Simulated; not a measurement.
# Ge2Ru2S, r2SCAN0: a self-consistent calculation at fixed positions

Program: an electronic-structure code (development build), plane waves with its own PAW datasets. The cell is a known structure type with other elements put in, then strained and with its atoms displaced. It was generated, and needn't be a real material.

## Input

Lengths are in Å, energies in eV and positions fractional. Keys for the starting density, mixing and convergence are left out.

```yaml
crystal:
  lattice:
    - [-4.9e-05, 4.30264, -0.015325]
    - [4.12791, -4.9e-05, -0.045741]
    - [2.117055, 2.169094, -4.884473]
  atoms:
    - { symbol: Ge, position: [0.377135, 0.372893, 0.24896] }
    - { symbol: Ge, position: [0.638222, 0.621221, 0.743437] }
    - { symbol: Ru, position: [0.753393, 0.23714, 0.499654] }
    - { symbol: Ru, position: [0.256184, 0.748291, 0.494564] }
    - { symbol: S, position: [0.985387, 0.986888, 0.001182] }
kpoints:
  mp_grid: { grid: [3, 3, 2], shift: [0, 0, 0] }
magnetization:
  spin_polarized: false
scf:
  occupations: { method: fermi_dirac, width: 0.0114 }
hamiltonian:
  pseudopotentials: { kind: paw }
  xc: r2scan0
basis:
  ecutwfc: 500
```

## Result

The hybrid ran on the mesh above. Its free energy and density were then corrected to a 5×5×4 mesh, by adding the change that an r2SCAN run showed between the two meshes.

- Free energy: -21285.2435 eV per cell, -4257.0487 eV per atom (its zero depends on the PAW datasets)
- Valence electrons: 66
- k-points at the start of the run: 10
- Spin: not polarised

Electrons near each atom are the smooth valence density's integral over a sphere (radii in Å: Ge 1.40, Ru 1.40, S 1.32). The spheres may overlap, only waves up to 11 Å⁻¹ are summed, and the values aren't ionic charges.

| Atom | Electrons |
|---|---|
| Ge 1 | 13.39 |
| Ge 2 | 13.41 |
| Ru 3 | 15.30 |
| Ru 4 | 15.30 |
| S 5 | 4.95 |

Long-wave Fourier components of the smooth valence density, as its integral over the cell times exp(-iG·r), in electrons:

| h k l | d, Å | Re | Im |
|---|---|---|---|
| 0 0 1 | 4.853 | -22.1 | -0.51 |
| 1 0 1 | 3.944 | -12.4 | 0.68 |
| 1 0 0 | 3.923 | -11.6 | 1.05 |
| 0 1 1 | 3.829 | -11.9 | -0.40 |
| 0 1 0 | 3.768 | -11.0 | 0.04 |
| 1 -1 0 | 2.979 | 2.49 | 0.20 |
| 1 1 1 | 2.978 | 2.47 | -0.36 |
| 1 0 2 | 2.595 | 14.9 | 0.15 |
| 1 0 -1 | 2.577 | 15.4 | -0.77 |
| 0 1 2 | 2.574 | 14.8 | 0.97 |
| 1 1 2 | 2.562 | 18.1 | 1.15 |
| 1 -1 -1 | 2.551 | 17.0 | -1.41 |
| 1 -1 1 | 2.526 | 18.2 | -0.94 |
| 0 1 -1 | 2.519 | 13.4 | 0.06 |

This state isn't known to be the ground state.
